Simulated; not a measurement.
# Pd2Ga4Tm2, PBE: a self-consistent calculation at fixed positions

Program: an electronic-structure code (development build), plane waves with its own PAW datasets. The cell is strained, with displaced atoms. It was generated, and needn't be a real material.

## Input

Lengths are in Å, energies in eV and positions fractional. Keys for the starting density, mixing and convergence are left out.

```yaml
crystal:
  lattice:
    - [4.182295, 0.012665, 0.065485]
    - [2.076634, -4.879638, -0.212881]
    - [-0.098875, -0.323626, -6.685073]
  atoms:
    - { symbol: Pd, position: [0.812044, 0.402201, 0.747576], spin: 1.0 }
    - { symbol: Pd, position: [0.20704, 0.603015, 0.248926], spin: 1.0 }
    - { symbol: Ga, position: [0.370806, 0.256971, 0.935925] }
    - { symbol: Ga, position: [0.621011, 0.741997, 0.437211] }
    - { symbol: Ga, position: [0.626713, 0.736944, 0.054636] }
    - { symbol: Ga, position: [0.359066, 0.264506, 0.56175] }
    - { symbol: Tm, position: [0.090742, 0.826626, 0.748354], spin: 2.0 }
    - { symbol: Tm, position: [0.911202, 0.175727, 0.24844], spin: 2.0 }
kpoints:
  mp_grid: { grid: [5, 4, 3], shift: [0.5, 0.0, 0.0] }
magnetization:
  spin_polarized: true
scf:
  occupations: { method: fermi_dirac }
hamiltonian:
  pseudopotentials: { kind: paw }
  xc: pbe
basis:
  ecutwfc: 420
```

## Result

- Free energy: -54905.9895 eV per cell, -6863.2487 eV per atom (its zero depends on the PAW datasets)
- Energy extrapolated to zero smearing: -54905.7399 eV per cell
- Valence electrons: 134
- k-points at the start of the run: 31
- Spin: collinear
- Total spin moment of the cell: about 2.9 μB

Electrons near each atom are the smooth valence density's integral over a sphere (radii in Å: Pd 1.40, Ga 1.40, Tm 1.40). The spheres may overlap, only waves up to 11 Å⁻¹ are summed, and the values aren't ionic charges. The spin moments are the program's own, from other spheres that don't overlap.

| Atom | Electrons | Spin moment, μB |
|---|---|---|
| Pd 1 | 17.64 | 0.01 |
| Pd 2 | 17.62 | 0.01 |
| Ga 3 | 12.38 | 0.00 |
| Ga 4 | 12.32 | 0.00 |
| Ga 5 | 12.35 | 0.00 |
| Ga 6 | 12.34 | 0.00 |
| Tm 7 | 20.97 | 1.41 |
| Tm 8 | 20.95 | 1.41 |

Long-wave Fourier components of the smooth valence density, as its integral over the cell times exp(-iG·r), in electrons:

| h k l | d, Å | Re | Im |
|---|---|---|---|
| 0 0 1 | 6.658 | 0.02 | 0.59 |
| 0 1 0 | 4.868 | -9.68 | 0.28 |
| 0 1 1 | 4.128 | -0.01 | -0.02 |
| 1 0 0 | 3.847 | 10.8 | -1.71 |
| 1 1 0 | 3.836 | 10.9 | -2.00 |
| 0 1 -1 | 3.758 | 0.58 | 0.13 |
| 1 0 -1 | 3.431 | -4.80 | -0.64 |
| 1 1 1 | 3.340 | -3.36 | -2.19 |
| 0 0 2 | 3.329 | -30.8 | -0.30 |
| 1 1 -1 | 3.308 | 3.47 | 2.41 |
| 1 0 1 | 3.239 | 4.05 | 2.09 |
| 0 1 2 | 2.883 | 1.89 | 0.99 |
| 0 1 -2 | 2.630 | 2.45 | -0.09 |
| 1 0 -2 | 2.604 | -47.2 | 2.09 |

This state isn't known to be the ground state. An open f shell has many self-consistent states, and a run often ends in a higher one.
